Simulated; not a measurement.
# Br6K2Ti, revPBE: a self-consistent calculation at fixed positions

Program: an electronic-structure code (development build), plane waves with its own PAW datasets. The cell is a known structure type with other elements put in, at an estimated volume. It was generated, and needn't be a real material.

## Input

Lengths are in Å, energies in eV and positions fractional. Keys for the starting density, mixing and convergence are left out.

```yaml
crystal:
  lattice:
    - [0.0, 5.18123146, 5.18123146]
    - [5.18123146, 0.0, 5.18123146]
    - [5.18123146, 5.18123146, 0.0]
  atoms:
    - { symbol: Br, position: [0.76, 0.24, 0.24] }
    - { symbol: Br, position: [0.24, 0.76, 0.24] }
    - { symbol: Br, position: [0.24, 0.76, 0.76] }
    - { symbol: Br, position: [0.76, 0.24, 0.76] }
    - { symbol: Br, position: [0.24, 0.24, 0.76] }
    - { symbol: Br, position: [0.76, 0.76, 0.24] }
    - { symbol: K, position: [0.25, 0.25, 0.25] }
    - { symbol: K, position: [0.75, 0.75, 0.75] }
    - { symbol: Ti, position: [0.0, 0.0, 0.0] }
kpoints:
  mp_grid: { grid: [3, 3, 3], shift: [0.0, 0.0, 0.0] }
magnetization:
  spin_polarized: false
scf:
  occupations: { method: gaussian, width: 0.0412 }
  lower_state_search: "off"
hamiltonian:
  pseudopotentials: { kind: paw }
  xc: revpbe
basis:
  ecutwfc: 420
```

## Result

- Free energy: -22323.5039 eV per cell, -2480.3893 eV per atom (its zero depends on the PAW datasets)
- Energy extrapolated to zero smearing: -22323.5039 eV per cell
- Valence electrons: 72
- k-points at the start of the run: 4
- Spin: not polarised

Electrons near each atom are the smooth valence density's integral over a sphere (radii in Å: Br 1.40, K 1.40, Ti 1.40). The spheres may overlap, only waves up to 11 Å⁻¹ are summed, and the values aren't ionic charges.

| Atom | Electrons |
|---|---|
| Br 1 | 6.13 |
| Br 2 | 6.13 |
| Br 3 | 6.13 |
| Br 4 | 6.13 |
| Br 5 | 6.13 |
| Br 6 | 6.13 |
| K 7 | 7.79 |
| K 8 | 7.79 |
| Ti 9 | 10.94 |

Long-wave Fourier components of the smooth valence density, as the integral over the cell of the density times exp(-iG·r), in electrons:

| h k l | d, Å | Re | Im |
|---|---|---|---|
| 0 0 1 | 5.983 | 12.3 | 0.00 |
| 0 1 0 | 5.983 | 12.3 | 0.00 |
| 1 0 0 | 5.983 | 12.3 | 0.00 |
| 1 1 1 | 5.983 | 12.3 | 0.00 |
| 0 1 1 | 5.181 | 6.27 | 0.00 |
| 1 0 1 | 5.181 | 6.27 | 0.00 |
| 1 1 0 | 5.181 | 6.27 | 0.00 |
| 0 1 -1 | 3.664 | 12.2 | 0.00 |
| 1 0 -1 | 3.664 | 12.2 | 0.00 |
| 1 1 2 | 3.664 | 12.2 | 0.00 |
| 1 2 1 | 3.664 | 12.2 | 0.00 |
| 1 -1 0 | 3.664 | 12.2 | 0.00 |
| 2 1 1 | 3.664 | 12.2 | 0.00 |
| 0 1 2 | 3.124 | 6.97 | 0.00 |

This state isn't known to be the ground state.
